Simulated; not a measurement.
# Nb2O2Mg2, PBE0: a self-consistent calculation at fixed positions

Program: an electronic-structure code (development build), plane waves with its own PAW datasets. The cell is a known structure type with other elements put in, at an estimated volume. It was generated, and needn't be a real material.

## Input

Lengths are in Å, energies in eV and positions fractional. Keys for the starting density, mixing and convergence are left out.

```yaml
crystal:
  lattice:
    - [3.424468, 0.0, 0.0]
    - [0.0, 3.153187, 0.0]
    - [0.0, 0.0, 7.712514]
  atoms:
    - { symbol: Nb, position: [0.25, 0.75, 0.1108] }
    - { symbol: Nb, position: [0.75, 0.25, 0.8892] }
    - { symbol: O, position: [0.25, 0.25, 0.945] }
    - { symbol: O, position: [0.75, 0.75, 0.055] }
    - { symbol: Mg, position: [0.25, 0.25, 0.328] }
    - { symbol: Mg, position: [0.75, 0.75, 0.672] }
kpoints:
  mp_grid: { grid: [3, 4, 2], shift: [0, 0, 0] }
magnetization:
  spin_polarized: false
scf:
  occupations: { method: gaussian, width: 0.0351 }
hamiltonian:
  pseudopotentials: { kind: paw }
  xc: pbe0
basis:
  ecutwfc: 420
```

## Result

The hybrid ran on the mesh above. Its free energy and density were then corrected to a 5×6×3 mesh, by adding the change that a PBE run showed between the two meshes.

- Free energy: -14080.3854 eV per cell, -2346.7309 eV per atom (its zero depends on the PAW datasets)
- Valence electrons: 58
- k-points at the start of the run: 12
- Spin: not polarised

Electrons near each atom are the smooth valence density's integral over a sphere (radii in Å: Nb 1.40, O 0.95, Mg 1.40). The spheres may overlap, only waves up to 11 Å⁻¹ are summed, and the values aren't ionic charges.

| Atom | Electrons |
|---|---|
| Nb 1 | 13.21 |
| Nb 2 | 13.21 |
| O 3 | 6.27 |
| O 4 | 6.27 |
| Mg 5 | 9.53 |
| Mg 6 | 9.53 |

Long-wave Fourier components of the smooth valence density, as its integral over the cell times exp(-iG·r), in electrons:

| h k l | d, Å | Re | Im |
|---|---|---|---|
| 0 0 1 | 7.713 | 19.8 | 0.00 |
| 0 0 2 | 3.856 | 1.54 | 0.00 |
| 1 0 1 | 3.130 | -19.1 | 0.00 |
| 1 0 -1 | 3.130 | 19.1 | 0.00 |
| 0 1 1 | 2.919 | -0.93 | 0.00 |
| 0 1 -1 | 2.919 | 0.93 | 0.00 |
| 0 0 3 | 2.571 | 11.7 | 0.00 |
| 1 0 2 | 2.561 | 4.80 | 0.00 |
| 1 0 -2 | 2.561 | -4.80 | 0.00 |
| 0 1 2 | 2.441 | 25.5 | 0.00 |
| 0 1 -2 | 2.441 | -25.5 | 0.00 |
| 1 1 0 | 2.320 | -10.0 | 0.00 |
| 1 -1 0 | 2.320 | 10.0 | 0.00 |
| 1 1 1 | 2.221 | 6.07 | 0.00 |

This state isn't known to be the ground state.
